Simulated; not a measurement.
# GeMnF6, PBE +U: a self-consistent calculation at fixed positions

Program: an electronic-structure code (development build), plane waves with its own PAW datasets. The cell is a known structure type with other elements put in, then strained and with its atoms displaced. It was generated, and needn't be a real material.

## Input

Lengths are in Å, energies in eV and positions fractional. Keys for the starting density, mixing and convergence are left out.

```yaml
crystal:
  lattice:
    - [2.573828, 4.441323, -0.076933]
    - [-2.529781, 4.415892, 0.031904]
    - [-0.109477, -2.975049, 4.594717]
  atoms:
    - { symbol: Ge, position: [0.940736, 0.027607, 0.956829] }
    - { symbol: Mn, position: [0.556055, 0.493943, 0.544826] }
    - { symbol: F, position: [0.350977, 0.855676, 0.260025] }
    - { symbol: F, position: [0.978243, 0.370855, 0.208687] }
    - { symbol: F, position: [0.821144, 0.015248, 0.299272] }
    - { symbol: F, position: [0.571271, 0.224965, 0.714843] }
    - { symbol: F, position: [0.923873, 0.624619, 0.680563] }
    - { symbol: F, position: [0.169306, 0.988004, 0.722718] }
kpoints:
  mp_grid: { grid: [4, 4, 4], shift: [0.5, 0.0, 0.5] }
magnetization:
  spin_polarized: true
scf:
  occupations: { method: cold, width: 0.0122 }
hamiltonian:
  pseudopotentials: { kind: paw }
  xc: pbe
  hubbard:
    projectors: all-electron-ortho-atomic
    sites: [{ species: Mn, l: d, u: 6.68, j: 0.68 }]
basis:
  ecutwfc: 420
```

## Result

- Free energy: -13042.4586 eV per cell, -1630.3073 eV per atom (its zero depends on the PAW datasets)
- Energy extrapolated to zero smearing: -13042.4586 eV per cell
- Valence electrons: 71
- k-points at the start of the run: 32
- Spin: collinear
- Total spin moment of the cell: about 5.0 μB

Electrons near each atom are the smooth valence density's integral over a sphere (radii in Å: Ge 1.40, Mn 1.40, F 0.96). The spheres may overlap, only waves up to 11 Å⁻¹ are summed, and the values aren't ionic charges. The spin moments are the program's own, from other spheres that don't overlap.

| Atom | Electrons | Spin moment, μB |
|---|---|---|
| Ge 1 | 14.16 | 0.00 |
| Mn 2 | 13.88 | 4.05 |
| F 3 | 6.66 | 0.00 |
| F 4 | 6.77 | 0.00 |
| F 5 | 6.63 | 0.01 |
| F 6 | 6.79 | 0.02 |
| F 7 | 6.71 | 0.02 |
| F 8 | 6.66 | 0.01 |

Eigenvalues of the Hubbard occupation matrices (spin up; spin down):

- Mn 2 3d: 0.99 0.99 1.00 1.00 1.00; 0.01 0.02 0.02 0.04 0.05

Long-wave Fourier components of the smooth valence density, as its integral over the cell times exp(-iG·r), in electrons:

| h k l | d, Å | Re | Im |
|---|---|---|---|
| 0 0 1 | 4.577 | -6.76 | 5.92 |
| 0 1 0 | 4.230 | 7.54 | -3.79 |
| 1 1 -1 | 4.226 | 6.64 | -2.67 |
| 1 0 0 | 4.173 | 7.10 | 9.56 |
| 1 0 -1 | 3.799 | 19.8 | 0.44 |
| 1 1 0 | 3.705 | 21.4 | -4.53 |
| 0 1 -1 | 3.654 | 15.9 | -0.18 |
| 0 1 1 | 2.749 | 17.4 | -5.22 |
| 1 1 -2 | 2.726 | 18.2 | -2.48 |
| 1 0 1 | 2.662 | 15.4 | -4.00 |
| 2 1 -1 | 2.566 | 10.5 | -1.03 |
| 1 -1 0 | 2.550 | 6.59 | -4.77 |
| 1 2 -1 | 2.544 | -1.41 | -2.64 |
| 1 0 -2 | 2.380 | -4.03 | 0.71 |

This state isn't known to be the ground state.
